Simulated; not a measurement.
# Hf2Mn2F2, PBE: a self-consistent calculation at fixed positions

Program: an electronic-structure code (development build), plane waves with its own PAW datasets. The cell is a known structure type with other elements put in, at an estimated volume. It was generated, and needn't be a real material.

## Input

Lengths are in Å, energies in eV and positions fractional. Keys for the starting density, mixing and convergence are left out.

```yaml
crystal:
  lattice:
    - [3.6429322, 0.0, 0.0]
    - [0.0, 3.6429322, 0.0]
    - [0.0, 0.0, 6.23227864]
  atoms:
    - { symbol: Hf, position: [0.25, 0.25, 0.1704] }
    - { symbol: Hf, position: [0.75, 0.75, 0.8296] }
    - { symbol: Mn, position: [0.25, 0.25, 0.6522], spin: 4.5, spin_axis: [1.0, 0.0, 0.0] }
    - { symbol: Mn, position: [0.75, 0.75, 0.3478], spin: 4.5, spin_axis: [-0.5, 0.86602, 0.0] }
    - { symbol: F, position: [0.75, 0.25, 0.0] }
    - { symbol: F, position: [0.25, 0.75, 0.0] }
kpoints:
  mp_grid: { grid: [5, 5, 3], shift: [0.5, 0.5, 0.5] }
magnetization:
  noncollinear: true
  spin_orbit: false
scf:
  occupations: { method: gaussian, width: 0.0461 }
hamiltonian:
  pseudopotentials: { kind: paw }
  xc: pbe
total_charge: 1
basis:
  ecutwfc: 420
```

## Result

- Free energy: -40871.3387 eV per cell, -6811.8898 eV per atom (its zero depends on the PAW datasets)
- Energy extrapolated to zero smearing: -40871.3364 eV per cell
- Valence electrons: 95
- k-points at the start of the run: 12
- Spin: spinor wavefunctions
- Total spin moment of the cell: about (3.2, 5.5, 0.0) μB

Electrons near each atom are the smooth valence density's integral over a sphere (radii in Å: Hf 1.40, Mn 1.40, F 0.96). The spheres may overlap, only waves up to 11 Å⁻¹ are summed, and the values aren't ionic charges. The spin moments are the program's own, under a smooth weight round each atom that overlaps its neighbours', so an atom can show some of a neighbour's spin and they needn't add up to the total.

| Atom | Electrons | Spin moment (x, y, z), μB |
|---|---|---|
| Hf 1 | 24.21 | -0.08, -0.15, 0.00 |
| Hf 2 | 24.21 | -0.08, -0.15, 0.00 |
| Mn 3 | 14.16 | 1.57, 2.71, 0.00 |
| Mn 4 | 14.16 | 1.56, 2.71, 0.00 |
| F 5 | 6.88 | 0.00, -0.01, 0.00 |
| F 6 | 6.88 | 0.00, -0.01, 0.00 |

Long-wave Fourier components of the smooth valence density, as its integral over the cell times exp(-iG·r), in electrons:

| h k l | d, Å | Re | Im |
|---|---|---|---|
| 0 0 1 | 6.232 | 19.5 | 0.00 |
| 0 1 1 | 3.145 | -14.0 | 0.00 |
| 0 1 -1 | 3.145 | 14.0 | 0.00 |
| 1 0 1 | 3.145 | -14.0 | 0.00 |
| 1 0 -1 | 3.145 | 14.0 | 0.00 |
| 0 0 2 | 3.116 | -15.7 | 0.00 |
| 1 1 0 | 2.576 | -39.8 | 0.00 |
| 1 -1 0 | 2.576 | 39.8 | 0.00 |
| 1 1 1 | 2.381 | 5.29 | 0.00 |
| 1 1 -1 | 2.381 | 5.29 | 0.00 |
| 1 -1 1 | 2.381 | -5.29 | 0.00 |
| 1 -1 -1 | 2.381 | -5.29 | 0.00 |
| 0 1 2 | 2.368 | -40.8 | 0.00 |
| 0 1 -2 | 2.368 | 40.8 | 0.00 |

This state isn't known to be the ground state.
